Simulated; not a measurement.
# Zn2Ca4N4, PBEsol: a self-consistent calculation at fixed positions

Program: an electronic-structure code (development build), plane waves with its own PAW datasets. The cell is strained, with displaced atoms. It was generated, and needn't be a real material. It carries a charge of -1 e.

## Input

Lengths are in Å, energies in eV and positions fractional. Keys for the starting density, mixing and convergence are left out.

```yaml
crystal:
  lattice:
    - [-0.002912, 7.176811, 0.01345]
    - [3.575698, -0.001456, -0.011223]
    - [1.806944, 1.781597, -6.353214]
  atoms:
    - { symbol: Zn, position: [0.993787, 0.997242, 0.978455], spin: 0.1 }
    - { symbol: Zn, position: [0.495636, 0.009162, 0.994038], spin: 0.1 }
    - { symbol: Ca, position: [0.170701, 0.324306, 0.319987], spin: 0.1 }
    - { symbol: Ca, position: [0.673737, 0.326592, 0.336952], spin: 0.1 }
    - { symbol: Ca, position: [0.325068, 0.630249, 0.678538], spin: 0.1 }
    - { symbol: Ca, position: [0.816246, 0.65493, 0.673507], spin: 0.1 }
    - { symbol: "N", position: [0.064821, 0.144411, 0.705225], spin: 0.1 }
    - { symbol: "N", position: [0.577113, 0.135197, 0.708477], spin: 0.1 }
    - { symbol: "N", position: [0.435534, 0.853654, 0.320615], spin: 0.1 }
    - { symbol: "N", position: [0.910537, 0.913315, 0.29638], spin: 0.1 }
kpoints:
  mp_grid: { grid: [3, 5, 3], shift: [0.0, 0.5, 0.5] }
magnetization:
  spin_polarized: true
scf:
  occupations: { method: fermi_dirac, width: 0.0216 }
hamiltonian:
  pseudopotentials: { kind: paw }
  xc: pbesol
basis:
  ecutwfc: 420
total_charge: -1.0
```

## Result

- Free energy: -15248.8809 eV per cell, -1524.8881 eV per atom (its zero depends on the PAW datasets)
- Energy extrapolated to zero smearing: -15248.8780 eV per cell
- Valence electrons: 85
- k-points at the start of the run: 23
- Spin: collinear
- Total spin moment of the cell: about 0.3 μB

Electrons near each atom are the smooth valence density's integral over a sphere (radii in Å: Zn 1.40, Ca 1.40, N 1.02). The spheres may overlap, only waves up to 11 Å⁻¹ are summed, and the values aren't ionic charges. The spin moments are the program's own, from other spheres that don't overlap.

| Atom | Electrons | Spin moment, μB |
|---|---|---|
| Zn 1 | 11.96 | 0.01 |
| Zn 2 | 11.74 | 0.01 |
| Ca 3 | 8.61 | 0.01 |
| Ca 4 | 8.76 | 0.00 |
| Ca 5 | 8.70 | 0.01 |
| Ca 6 | 8.70 | 0.00 |
| N 7 | 4.88 | 0.01 |
| N 8 | 4.85 | 0.02 |
| N 9 | 4.71 | 0.02 |
| N 10 | 4.74 | 0.02 |

Long-wave Fourier components of the smooth valence density, as the integral over the cell of the density times exp(-iG·r), in electrons:

| h k l | d, Å | Re | Im |
|---|---|---|---|
| 1 0 0 | 6.913 | -0.52 | 1.40 |
| 0 0 1 | 6.351 | 0.00 | 2.38 |
| 1 0 1 | 5.465 | 0.87 | -0.35 |
| 1 0 -1 | 4.154 | 0.75 | -1.32 |
| 2 0 0 | 3.457 | 12.2 | 0.81 |
| 2 0 1 | 3.450 | 15.6 | 2.46 |
| 0 1 1 | 3.447 | 12.7 | -0.73 |
| 0 1 0 | 3.436 | 15.0 | -2.65 |
| 1 0 2 | 3.234 | -1.39 | 0.57 |
| 1 1 1 | 3.176 | -1.45 | 1.65 |
| 0 0 2 | 3.175 | -8.55 | 4.42 |
| 1 -1 0 | 3.174 | 1.40 | 2.34 |
| 1 -1 -1 | 3.002 | -0.88 | -1.85 |
| 1 1 0 | 2.989 | 0.69 | 0.86 |

This state isn't known to be the ground state.
